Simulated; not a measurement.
# GdPbNi, a composed functional: a self-consistent calculation at fixed positions

Program: an electronic-structure code (development build), plane waves with its own PAW datasets. The cell is a known structure type with other elements put in, then strained and with its atoms displaced. It was generated, and needn't be a real material.

## Input

Lengths are in Å, energies in eV and positions fractional. Keys for the starting density, mixing and convergence are left out.

```yaml
crystal:
  lattice:
    - [0.009883, 3.278897, 3.276916]
    - [3.29034, -0.005407, 3.292206]
    - [3.286841, 3.290689, -0.001909]
  atoms:
    - { symbol: Gd, position: [0.484035, 0.513007, 0.508851] }
    - { symbol: Pb, position: [0.010728, 0.00214, 0.989704] }
    - { symbol: Ni, position: [0.226611, 0.273187, 0.247664] }
kpoints:
  mp_grid: { grid: [5, 5, 5], shift: [0.0, 0.0, 0.5] }
magnetization:
  spin_polarized: false
scf:
  occupations: { method: fermi_dirac }
  lower_state_search: "off"
hamiltonian:
  pseudopotentials: { kind: paw }
  xc: { exchange: slater, correlation: pbe }
basis:
  ecutwfc: 420
```

## Result

- Free energy: -26295.8457 eV per cell, -8765.2819 eV per atom (its zero depends on the PAW datasets)
- Energy extrapolated to zero smearing: -26295.4084 eV per cell
- Valence electrons: 50
- k-points at the start of the run: 63
- Spin: not polarised

Electrons near each atom are the smooth valence density's integral over a sphere (radii in Å: Gd 1.40, Pb 1.40, Ni 1.38). The spheres may overlap, only waves up to 11 Å⁻¹ are summed, and the values aren't ionic charges.

| Atom | Electrons |
|---|---|
| Gd 1 | 15.84 |
| Pb 2 | 12.11 |
| Ni 3 | 17.57 |

Long-wave Fourier components of the smooth valence density, as its integral over the cell times exp(-iG·r), in electrons:

| h k l | d, Å | Re | Im |
|---|---|---|---|
| 0 1 0 | 3.803 | -5.38 | -13.9 |
| 0 0 1 | 3.798 | -3.01 | -13.7 |
| 1 1 1 | 3.795 | -3.47 | 15.3 |
| 1 0 0 | 3.780 | -0.99 | -16.7 |
| 1 0 1 | 3.288 | 5.42 | -1.80 |
| 1 1 0 | 3.285 | 5.21 | -0.47 |
| 0 1 1 | 3.284 | 5.24 | 0.73 |
| 0 1 -1 | 2.330 | 25.0 | -2.50 |
| 1 2 1 | 2.327 | 25.0 | -2.64 |
| 1 1 2 | 2.325 | 25.1 | -0.13 |
| 1 -1 0 | 2.321 | 24.5 | 4.55 |
| 2 1 1 | 2.318 | 24.9 | 1.96 |
| 1 0 -1 | 2.318 | 24.8 | 2.09 |
| 1 2 0 | 1.986 | -0.89 | 10.2 |

This state isn't known to be the ground state.
